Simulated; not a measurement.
# Be2Se2, PBE: a self-consistent calculation at fixed positions

Program: an electronic-structure code (development build), plane waves with its own PAW datasets. The cell is a known structure type with other elements put in, at an estimated volume. It was generated, and needn't be a real material.

## Input

Lengths are in Å, energies in eV and positions fractional. Keys for the starting density, mixing and convergence are left out.

```yaml
crystal:
  lattice:
    - [3.587599, 0.0, 0.0]
    - [-1.793799, 3.106954, 0.0]
    - [0.0, 0.0, 5.861497]
  atoms:
    - { symbol: Be, position: [0.0, 0.0, 0.0] }
    - { symbol: Be, position: [0.0, 0.0, 0.5] }
    - { symbol: Se, position: [0.33333, 0.66667, 0.25] }
    - { symbol: Se, position: [0.66666, 0.33333, 0.75] }
kpoints:
  mp_grid: { grid: [6, 6, 3], shift: [0.0, 0.0, 0.0] }
magnetization:
  spin_polarized: false
scf:
  occupations: { method: cold, width: 0.0198 }
  lower_state_search: "off"
hamiltonian:
  pseudopotentials: { kind: paw }
  xc: pbe
basis:
  ecutwfc: 420
```

## Result

- Free energy: -11124.6805 eV per cell, -2781.1701 eV per atom (its zero depends on the PAW datasets)
- Energy extrapolated to zero smearing: -11124.6805 eV per cell
- Valence electrons: 36
- k-points at the start of the run: 14
- Spin: not polarised

Electrons near each atom are the smooth valence density's integral over a sphere (radii in Å: Be 1.31, Se 1.40). The spheres may overlap, only waves up to 11 Å⁻¹ are summed, and the values aren't ionic charges.

| Atom | Electrons |
|---|---|
| Be 1 | 1.54 |
| Be 2 | 1.54 |
| Se 3 | 15.06 |
| Se 4 | 15.06 |

Long-wave Fourier components of the smooth valence density, as its integral over the cell times exp(-iG·r), in electrons:

| h k l | d, Å | Re | Im |
|---|---|---|---|
| 0 1 0 | 3.107 | -10.2 | 0.00 |
| 1 0 0 | 3.107 | -10.2 | 0.00 |
| 1 -1 0 | 3.107 | -10.2 | 0.00 |
| 0 0 2 | 2.931 | -20.7 | 0.00 |
| 0 1 1 | 2.745 | 17.8 | 0.00 |
| 0 1 -1 | 2.745 | -17.8 | 0.00 |
| 1 0 1 | 2.745 | -17.8 | 0.00 |
| 1 0 -1 | 2.745 | 17.8 | 0.00 |
| 1 -1 1 | 2.745 | 17.8 | 0.00 |
| 1 -1 -1 | 2.745 | -17.8 | 0.00 |
| 0 1 2 | 2.132 | 8.29 | 0.00 |
| 0 1 -2 | 2.132 | 8.29 | 0.00 |
| 1 0 2 | 2.132 | 8.29 | 0.00 |
| 1 0 -2 | 2.132 | 8.29 | 0.00 |

This state isn't known to be the ground state.
